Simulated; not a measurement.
# O3PbTi, a composed functional: a self-consistent calculation at fixed positions

Program: an electronic-structure code (development build), plane waves with its own PAW datasets. The cell is strained, with displaced atoms. It was generated, and needn't be a real material.

## Input

Lengths are in Å, energies in eV and positions fractional. Keys for the starting density, mixing and convergence are left out.

```yaml
crystal:
  lattice:
    - [4.03905279, -0.0832695, 0.02720992]
    - [-0.0832695, 3.72793776, -0.03520442]
    - [0.02881928, -0.03728662, 4.16538641]
  atoms:
    - { symbol: O, position: [0.50068848, 0.99668573, 0.61488675] }
    - { symbol: O, position: [0.99891536, 0.49653663, 0.61065675] }
    - { symbol: O, position: [0.50037184, 0.5024643, 0.14221756] }
    - { symbol: Pb, position: [0.00644426, 5.83e-05, 0.0009721] }
    - { symbol: Ti, position: [0.49820967, 0.49233502, 0.53301935], spin: 1.0 }
kpoints:
  mp_grid: { grid: [3, 3, 3], shift: [0, 0, 0] }
magnetization:
  spin_polarized: true
scf:
  occupations: { method: fermi_dirac, width: 0.1317 }
hamiltonian:
  pseudopotentials: { kind: paw }
  xc: { exchange: pbe, correlation: pbe, exx: { coeff: 0.43 } }
basis:
  ecutwfc: 420
```

## Result

The hybrid ran on the mesh above. Its free energy and density were then corrected to a 5×5×4 mesh, by adding the change that a PBE run showed between the two meshes.

- Free energy: -16112.3371 eV per cell, -3222.4674 eV per atom (its zero depends on the PAW datasets)
- Valence electrons: 44
- k-points at the start of the run: 14
- Spin: collinear, with every site's spin moment under 0.01 μB

Electrons near each atom are the smooth valence density's integral over a sphere (radii in Å: O 0.95, Pb 1.40, Ti 1.40). The spheres may overlap, only waves up to 11 Å⁻¹ are summed, and the values aren't ionic charges.

| Atom | Electrons |
|---|---|
| O 1 | 5.84 |
| O 2 | 5.76 |
| O 3 | 5.88 |
| Pb 4 | 11.79 |
| Ti 5 | 12.55 |

Long-wave Fourier components of the smooth valence density, as the integral over the cell of the density times exp(-iG·r), in electrons:

| h k l | d, Å | Re | Im |
|---|---|---|---|
| 0 0 1 | 4.165 | -3.66 | 4.44 |
| 1 0 0 | 4.036 | -4.30 | -0.41 |
| 0 1 0 | 3.725 | -4.26 | -0.33 |
| 1 0 1 | 2.917 | 11.2 | 1.66 |
| 1 0 -1 | 2.880 | 11.0 | -2.12 |
| 0 1 -1 | 2.801 | 10.7 | -1.69 |
| 1 -1 0 | 2.797 | 9.23 | -0.29 |
| 0 1 1 | 2.752 | 10.8 | 2.37 |
| 1 1 0 | 2.681 | 8.83 | -0.15 |
| 1 -1 1 | 2.347 | 7.98 | -6.81 |
| 1 -1 -1 | 2.298 | 7.78 | 6.45 |
| 1 1 -1 | 2.259 | 7.58 | 5.96 |
| 1 1 1 | 2.250 | 7.50 | -6.84 |
| 0 0 2 | 2.082 | 9.38 | -11.7 |

This state isn't known to be the ground state. A hybrid can settle in a wrong state on a partly filled d or f shell, so these values are doubtful.
